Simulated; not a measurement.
# TaBa3O, PBEsol: a self-consistent calculation at fixed positions

Program: an electronic-structure code (development build), plane waves with its own PAW datasets. The cell is a known structure type with other elements put in, at an estimated volume. It was generated, and needn't be a real material.

## Input

Lengths are in Å, energies in eV and positions fractional. Keys for the starting density, mixing and convergence are left out.

```yaml
crystal:
  lattice:
    - [5.280487, 0.0, 0.0]
    - [0.0, 5.280487, 0.0]
    - [0.0, 0.0, 5.280487]
  atoms:
    - { symbol: Ta, position: [0.0, 0.0, 0.0] }
    - { symbol: Ba, position: [0.0, 0.5, 0.5] }
    - { symbol: Ba, position: [0.5, 0.0, 0.5] }
    - { symbol: Ba, position: [0.5, 0.5, 0.0] }
    - { symbol: O, position: [0.5, 0.5, 0.5] }
kpoints:
  mp_grid: { grid: [4, 4, 4], shift: [0.5, 0.5, 0.5] }
magnetization:
  spin_polarized: false
scf:
  occupations: { method: fermi_dirac }
  lower_state_search: "off"
hamiltonian:
  pseudopotentials: { kind: paw }
  xc: pbesol
basis:
  ecutwfc: 420
```

## Result

- Free energy: -27953.9098 eV per cell, -5590.7820 eV per atom (its zero depends on the PAW datasets)
- Energy extrapolated to zero smearing: -27953.7910 eV per cell
- Valence electrons: 49
- k-points at the start of the run: 4
- Spin: not polarised

Electrons near each atom are the smooth valence density's integral over a sphere (radii in Å: Ta 1.40, Ba 1.40, O 0.95). The spheres may overlap, only waves up to 11 Å⁻¹ are summed, and the values aren't ionic charges.

| Atom | Electrons |
|---|---|
| Ta 1 | 10.86 |
| Ba 2 | 7.45 |
| Ba 3 | 7.45 |
| Ba 4 | 7.45 |
| O 5 | 5.63 |

Long-wave Fourier components of the smooth valence density, as its integral over the cell times exp(-iG·r), in electrons:

| h k l | d, Å | Re | Im |
|---|---|---|---|
| 0 0 1 | 5.280 | -2.17 | 0.00 |
| 0 1 0 | 5.280 | -2.17 | 0.00 |
| 1 0 0 | 5.280 | -2.17 | 0.00 |
| 0 1 1 | 3.734 | 8.39 | 0.00 |
| 0 1 -1 | 3.734 | 8.39 | 0.00 |
| 1 0 1 | 3.734 | 8.39 | 0.00 |
| 1 0 -1 | 3.734 | 8.39 | 0.00 |
| 1 1 0 | 3.734 | 8.39 | 0.00 |
| 1 -1 0 | 3.734 | 8.39 | 0.00 |
| 1 1 1 | 3.049 | 12.4 | 0.00 |
| 1 1 -1 | 3.049 | 12.4 | 0.00 |
| 1 -1 1 | 3.049 | 12.4 | 0.00 |
| 1 -1 -1 | 3.049 | 12.4 | 0.00 |
| 0 0 2 | 2.640 | 17.5 | 0.00 |

This state isn't known to be the ground state.
